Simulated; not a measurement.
# Ge2Ru2Yb, PBE: a self-consistent calculation at fixed positions

Program: an electronic-structure code (development build), plane waves with its own PAW datasets. The cell is strained, with displaced atoms. It was generated, and needn't be a real material.

## Input

Lengths are in Å, energies in eV and positions fractional. Keys for the starting density, mixing and convergence are left out.

```yaml
crystal:
  lattice:
    - [-0.030011, 4.133846, 0.063102]
    - [4.02435, -0.030011, -0.02038]
    - [2.02084, 1.978629, -4.95438]
  atoms:
    - { symbol: Ge, position: [0.414189, 0.366355, 0.264084] }
    - { symbol: Ge, position: [0.606463, 0.645377, 0.711392] }
    - { symbol: Ru, position: [0.760169, 0.18368, 0.526957] }
    - { symbol: Ru, position: [0.173498, 0.737223, 0.525783] }
    - { symbol: Yb, position: [0.04654, 0.063147, 0.986308] }
kpoints:
  mp_grid: { grid: [5, 5, 4], shift: [0.0, 0.0, 0.5] }
magnetization:
  spin_polarized: false
scf:
  occupations: { method: fermi_dirac, width: 0.0332 }
  lower_state_search: "off"
hamiltonian:
  pseudopotentials: { kind: paw }
  xc: pbe
basis:
  ecutwfc: 420
```

## Result

- Free energy: -34142.1898 eV per cell, -6828.4380 eV per atom (its zero depends on the PAW datasets)
- Energy extrapolated to zero smearing: -34142.1838 eV per cell
- Valence electrons: 84
- k-points at the start of the run: 50
- Spin: not polarised

Electrons near each atom are the smooth valence density's integral over a sphere (radii in Å: Ge 1.40, Ru 1.40, Yb 1.40). The spheres may overlap, only waves up to 11 Å⁻¹ are summed, and the values aren't ionic charges.

| Atom | Electrons |
|---|---|
| Ge 1 | 13.40 |
| Ge 2 | 14.39 |
| Ru 3 | 15.91 |
| Ru 4 | 15.72 |
| Yb 5 | 22.10 |

Long-wave Fourier components of the smooth valence density, as its integral over the cell times exp(-iG·r), in electrons:

| h k l | d, Å | Re | Im |
|---|---|---|---|
| 0 0 1 | 4.974 | -9.68 | 5.84 |
| 1 0 0 | 3.857 | 6.02 | -2.93 |
| 1 0 1 | 3.776 | 2.57 | -4.21 |
| 0 1 1 | 3.743 | -0.36 | -6.55 |
| 0 1 0 | 3.718 | 6.89 | -5.68 |
| 1 -1 0 | 2.904 | 17.3 | 1.87 |
| 1 1 1 | 2.862 | 13.7 | -14.9 |
| 1 0 -1 | 2.625 | 22.1 | -8.99 |
| 0 1 2 | 2.571 | 32.1 | -1.79 |
| 1 0 2 | 2.549 | 35.9 | -0.81 |
| 0 1 -1 | 2.547 | 25.5 | -9.71 |
| 1 -1 -1 | 2.539 | 31.2 | 1.91 |
| 1 1 0 | 2.496 | 26.9 | -2.35 |
| 0 0 2 | 2.487 | 13.0 | -5.20 |

This state isn't known to be the ground state.
